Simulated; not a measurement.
# Sr2Au2Bi2, a composed functional: a self-consistent calculation at fixed positions

Program: an electronic-structure code (development build), plane waves with its own PAW datasets. The cell is disordered. It was generated, and needn't be a real material.

## Input

Lengths are in Å, energies in eV and positions fractional. Keys for the starting density, mixing and convergence are left out.

```yaml
crystal:
  lattice:
    - [5.615504, 0.76386, -0.782632]
    - [0.600672, 6.561446, 0.14956]
    - [-1.283695, -0.501986, 5.197773]
  atoms:
    - { symbol: Sr, position: [0.571956, 0.679358, 0.86753] }
    - { symbol: Sr, position: [0.748392, 0.243089, 0.478463] }
    - { symbol: Au, position: [0.985865, 0.975956, 0.018271] }
    - { symbol: Au, position: [0.401168, 0.237462, 0.827566] }
    - { symbol: Bi, position: [0.120557, 0.379786, 0.215276] }
    - { symbol: Bi, position: [0.917556, 0.733854, 0.517694] }
kpoints:
  mp_grid: { grid: [4, 3, 4], shift: [0.5, 0.0, 0.0] }
magnetization:
  spin_polarized: false
scf:
  occupations: { method: fermi_dirac }
  lower_state_search: "off"
hamiltonian:
  pseudopotentials: { kind: paw }
  xc: { exchange: { rpw86: 0.16, rpbe: 0.84 }, correlation: pbesol }
basis:
  ecutwfc: 420
```

## Result

- Free energy: -58388.2346 eV per cell, -9731.3724 eV per atom (its zero depends on the PAW datasets)
- Energy extrapolated to zero smearing: -58388.1926 eV per cell
- Valence electrons: 88
- k-points at the start of the run: 24
- Spin: not polarised

Electrons near each atom are the smooth valence density's integral over a sphere (radii in Å: Sr 1.40, Au 1.40, Bi 1.40). The spheres may overlap, only waves up to 11 Å⁻¹ are summed, and the values aren't ionic charges.

| Atom | Electrons |
|---|---|
| Sr 1 | 8.05 |
| Sr 2 | 8.08 |
| Au 3 | 17.78 |
| Au 4 | 17.79 |
| Bi 5 | 12.92 |
| Bi 6 | 12.98 |

Long-wave Fourier components of the smooth valence density, as the integral over the cell of the density times exp(-iG·r), in electrons:

| h k l | d, Å | Re | Im |
|---|---|---|---|
| 0 1 0 | 6.430 | 4.47 | -11.2 |
| 1 0 0 | 5.187 | 15.2 | 0.31 |
| 0 0 1 | 4.976 | 11.8 | 6.39 |
| 1 0 -1 | 4.520 | -1.26 | 9.32 |
| 1 1 0 | 4.501 | -5.85 | 18.1 |
| 1 1 -1 | 4.066 | 13.0 | -2.87 |
| 0 1 -1 | 3.956 | 11.9 | -10.9 |
| 0 1 1 | 3.915 | 12.0 | -1.95 |
| 1 -1 0 | 3.693 | 22.8 | -8.13 |
| 1 -1 -1 | 3.414 | 3.27 | -2.96 |
| 0 2 0 | 3.215 | -16.3 | 4.20 |
| 1 0 1 | 3.069 | -1.68 | -28.6 |
| 1 2 0 | 3.016 | 23.9 | 10.2 |
| 1 1 1 | 2.898 | 1.09 | -3.94 |

This state isn't known to be the ground state.
